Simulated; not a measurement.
# S4N2PCl, LDA: a self-consistent calculation at fixed positions

Program: an electronic-structure code (development build), plane waves with its own PAW datasets. The cell is a crystal's, with a point defect. It was generated, and needn't be a real material.

## Input

Lengths are in Å, energies in eV and positions fractional. Keys for the starting density, mixing and convergence are left out.

```yaml
crystal:
  lattice:
    - [3.187538, -0.051641, -0.009659]
    - [-1.638491, 2.769538, -0.034395]
    - [-0.050473, -0.23668, 16.474796]
  atoms:
    - { symbol: S, position: [0.988087, 0.985428, 0.169897] }
    - { symbol: S, position: [0.015546, 0.008258, 0.663863] }
    - { symbol: S, position: [0.028596, 0.015502, 0.339346] }
    - { symbol: S, position: [0.06746, 0.058137, 0.849673] }
    - { symbol: "N", position: [0.396744, 0.690845, 0.240268] }
    - { symbol: "N", position: [0.620337, 0.323704, 0.763865] }
    - { symbol: P, position: [0.991716, 0.008614, 0.008934] }
    - { symbol: Cl, position: [0.955384, 0.013811, 0.489675] }
kpoints:
  mp_grid: { grid: [7, 7, 2], shift: [0.5, 0.5, 0.5] }
magnetization:
  spin_polarized: false
scf:
  occupations: { method: methfessel_paxton, width: 0.0242 }
  lower_state_search: "off"
hamiltonian:
  pseudopotentials: { kind: paw }
  xc: lda
basis:
  ecutwfc: 420
```

## Result

- Free energy: -5983.9279 eV per cell, -747.9910 eV per atom (its zero depends on the PAW datasets)
- Energy extrapolated to zero smearing: -5983.9278 eV per cell
- Valence electrons: 46
- k-points at the start of the run: 49
- Spin: not polarised

Electrons near each atom are the smooth valence density's integral over a sphere (radii in Å: S 1.32, N 1.02, P 1.39, Cl 1.28). The spheres may overlap, only waves up to 11 Å⁻¹ are summed, and the values aren't ionic charges.

| Atom | Electrons |
|---|---|
| S 1 | 5.10 |
| S 2 | 4.78 |
| S 3 | 4.84 |
| S 4 | 4.96 |
| N 5 | 4.41 |
| N 6 | 4.29 |
| P 7 | 3.85 |
| Cl 8 | 5.97 |

Long-wave Fourier components of the smooth valence density, as its integral over the cell times exp(-iG·r), in electrons:

| h k l | d, Å | Re | Im |
|---|---|---|---|
| 0 0 1 | 16.470 | -1.20 | -1.03 |
| 0 0 2 | 8.235 | -7.93 | 1.26 |
| 0 0 3 | 5.490 | -3.77 | -0.26 |
| 0 0 4 | 4.117 | 5.89 | 1.53 |
| 0 0 5 | 3.294 | 0.09 | -2.39 |
| 1 -1 0 | 2.795 | 10.9 | 0.83 |
| 1 -1 1 | 2.759 | 4.21 | -1.32 |
| 1 -1 -1 | 2.752 | -7.17 | -0.54 |
| 0 0 6 | 2.745 | 6.73 | -0.56 |
| 0 1 0 | 2.742 | 9.79 | -1.03 |
| 0 1 -1 | 2.717 | -7.71 | 0.63 |
| 1 0 0 | 2.717 | 7.54 | -0.16 |
| 0 1 1 | 2.692 | 4.12 | -0.73 |
| 1 0 -1 | 2.689 | 1.23 | -0.52 |

This state isn't known to be the ground state.
